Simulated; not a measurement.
# Sb2TbNi2, a composed functional: a self-consistent calculation at fixed positions

Program: an electronic-structure code (development build), plane waves with its own PAW datasets. The cell is a known structure type with other elements put in, then strained and with its atoms displaced. It was generated, and needn't be a real material.

## Input

Lengths are in Å, energies in eV and positions fractional. Keys for the starting density, mixing and convergence are left out.

```yaml
crystal:
  lattice:
    - [0.011597, 4.173082, -0.032048]
    - [4.139421, 0.011597, 0.02129]
    - [2.050961, 2.129294, -4.839659]
  atoms:
    - { symbol: Sb, position: [0.367819, 0.370774, 0.239109] }
    - { symbol: Sb, position: [0.61591, 0.619325, 0.734046] }
    - { symbol: Tb, position: [0.006659, 0.042135, 0.028628] }
    - { symbol: Ni, position: [0.74855, 0.216016, 0.516913] }
    - { symbol: Ni, position: [0.263006, 0.77617, 0.512583] }
kpoints:
  mp_grid: { grid: [5, 5, 4], shift: [0.0, 0.0, 0.5] }
magnetization:
  spin_polarized: false
scf:
  occupations: { method: fermi_dirac, width: 0.0632 }
  lower_state_search: "off"
hamiltonian:
  pseudopotentials: { kind: paw }
  xc: { exchange: { rpw86: 0.49, rpbe: 0.51 }, correlation: pbe }
basis:
  ecutwfc: 420
```

## Result

- Free energy: -34713.8513 eV per cell, -6942.7703 eV per atom (its zero depends on the PAW datasets)
- Energy extrapolated to zero smearing: -34713.6975 eV per cell
- Valence electrons: 85
- k-points at the start of the run: 50
- Spin: not polarised

Electrons near each atom are the smooth valence density's integral over a sphere (radii in Å: Sb 1.40, Tb 1.40, Ni 1.38). The spheres may overlap, only waves up to 11 Å⁻¹ are summed, and the values aren't ionic charges.

| Atom | Electrons |
|---|---|
| Sb 1 | 13.73 |
| Sb 2 | 13.86 |
| Tb 3 | 17.04 |
| Ni 4 | 18.22 |
| Ni 5 | 18.24 |

Long-wave Fourier components of the smooth valence density, as its integral over the cell times exp(-iG·r), in electrons:

| h k l | d, Å | Re | Im |
|---|---|---|---|
| 0 0 1 | 4.834 | -17.3 | 0.20 |
| 1 0 1 | 3.853 | -0.18 | -5.15 |
| 0 1 0 | 3.819 | 3.88 | -3.95 |
| 1 0 0 | 3.810 | -2.71 | -1.31 |
| 0 1 1 | 3.791 | -7.44 | -7.23 |
| 1 1 1 | 2.947 | 1.03 | 0.30 |
| 1 -1 0 | 2.930 | 1.82 | 4.54 |
| 1 0 2 | 2.570 | 20.0 | -1.43 |
| 0 1 -1 | 2.555 | 16.1 | -2.05 |
| 1 0 -1 | 2.532 | 22.3 | 1.10 |
| 0 1 2 | 2.530 | 23.0 | -4.32 |
| 1 -1 1 | 2.526 | 34.1 | -3.37 |
| 1 1 2 | 2.520 | 31.1 | -11.1 |
| 1 1 0 | 2.512 | 33.8 | -3.31 |

A later search on this cell and these settings reached a state 5.7 meV per atom lower, so the state above isn't the ground state.
